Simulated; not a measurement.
# Ge2Li2Br6, PBE: a self-consistent calculation at fixed positions

Program: an electronic-structure code (development build), plane waves with its own PAW datasets. The cell is a known structure type with other elements put in, then strained and with its atoms displaced. It was generated, and needn't be a real material.

## Input

Lengths are in Å, energies in eV and positions fractional. Keys for the starting density, mixing and convergence are left out.

```yaml
crystal:
  lattice:
    - [0.007276, 3.967382, -0.010786]
    - [8.003735, -1.967797, 0.0043]
    - [3.549804, 0.030864, -8.449931]
  atoms:
    - { symbol: Ge, position: [0.750256, 0.463439, 0.571599] }
    - { symbol: Ge, position: [0.277708, 0.548882, 0.431806] }
    - { symbol: Li, position: [0.185364, 0.386483, 0.689592] }
    - { symbol: Li, position: [0.805281, 0.600686, 0.334928] }
    - { symbol: Br, position: [0.33879, 0.663058, 0.747101] }
    - { symbol: Br, position: [0.658028, 0.341934, 0.259207] }
    - { symbol: Br, position: [0.630061, 0.232453, 0.943559] }
    - { symbol: Br, position: [0.372631, 0.782592, 0.063509] }
    - { symbol: Br, position: [0.060502, 0.09812, 0.643802] }
    - { symbol: Br, position: [0.933294, 0.901097, 0.348853] }
kpoints:
  mp_grid: { grid: [5, 3, 2], shift: [0.5, 0.0, 0.5] }
magnetization:
  spin_polarized: false
scf:
  occupations: { method: fermi_dirac }
  lower_state_search: "off"
hamiltonian:
  pseudopotentials: { kind: paw }
  xc: pbe
basis:
  ecutwfc: 420
```

## Result

- Free energy: -25697.0302 eV per cell, -2569.7030 eV per atom (its zero depends on the PAW datasets)
- Energy extrapolated to zero smearing: -25696.8900 eV per cell
- Valence electrons: 76
- k-points at the start of the run: 15
- Spin: not polarised

Electrons near each atom are the smooth valence density's integral over a sphere (radii in Å: Ge 1.40, Li 1.40, Br 1.40). The spheres may overlap, only waves up to 11 Å⁻¹ are summed, and the values aren't ionic charges.

| Atom | Electrons |
|---|---|
| Ge 1 | 13.05 |
| Ge 2 | 13.04 |
| Li 3 | 3.50 |
| Li 4 | 3.93 |
| Br 5 | 5.89 |
| Br 6 | 5.90 |
| Br 7 | 5.82 |
| Br 8 | 5.81 |
| Br 9 | 5.88 |
| Br 10 | 5.91 |

Long-wave Fourier components of the smooth valence density, as its integral over the cell times exp(-iG·r), in electrons:

| h k l | d, Å | Re | Im |
|---|---|---|---|
| 0 0 1 | 8.449 | -22.4 | 0.02 |
| 0 1 0 | 7.382 | -23.6 | 0.83 |
| 0 1 1 | 7.082 | 25.8 | -1.47 |
| 0 1 -1 | 4.726 | 13.6 | -0.35 |
| 0 1 2 | 4.493 | -13.1 | -0.23 |
| 0 0 2 | 4.225 | 6.85 | 0.08 |
| 0 2 1 | 3.998 | -19.8 | 2.42 |
| 1 0 0 | 3.833 | -2.64 | 0.38 |
| 1 -1 0 | 3.830 | -4.74 | -0.04 |
| 0 2 0 | 3.691 | 11.1 | -0.54 |
| 1 0 1 | 3.638 | -6.51 | 0.65 |
| 1 -1 -1 | 3.620 | -5.68 | 0.32 |
| 0 2 2 | 3.541 | 14.1 | -2.20 |
| 1 -1 1 | 3.370 | -7.03 | -0.68 |

This state isn't known to be the ground state.
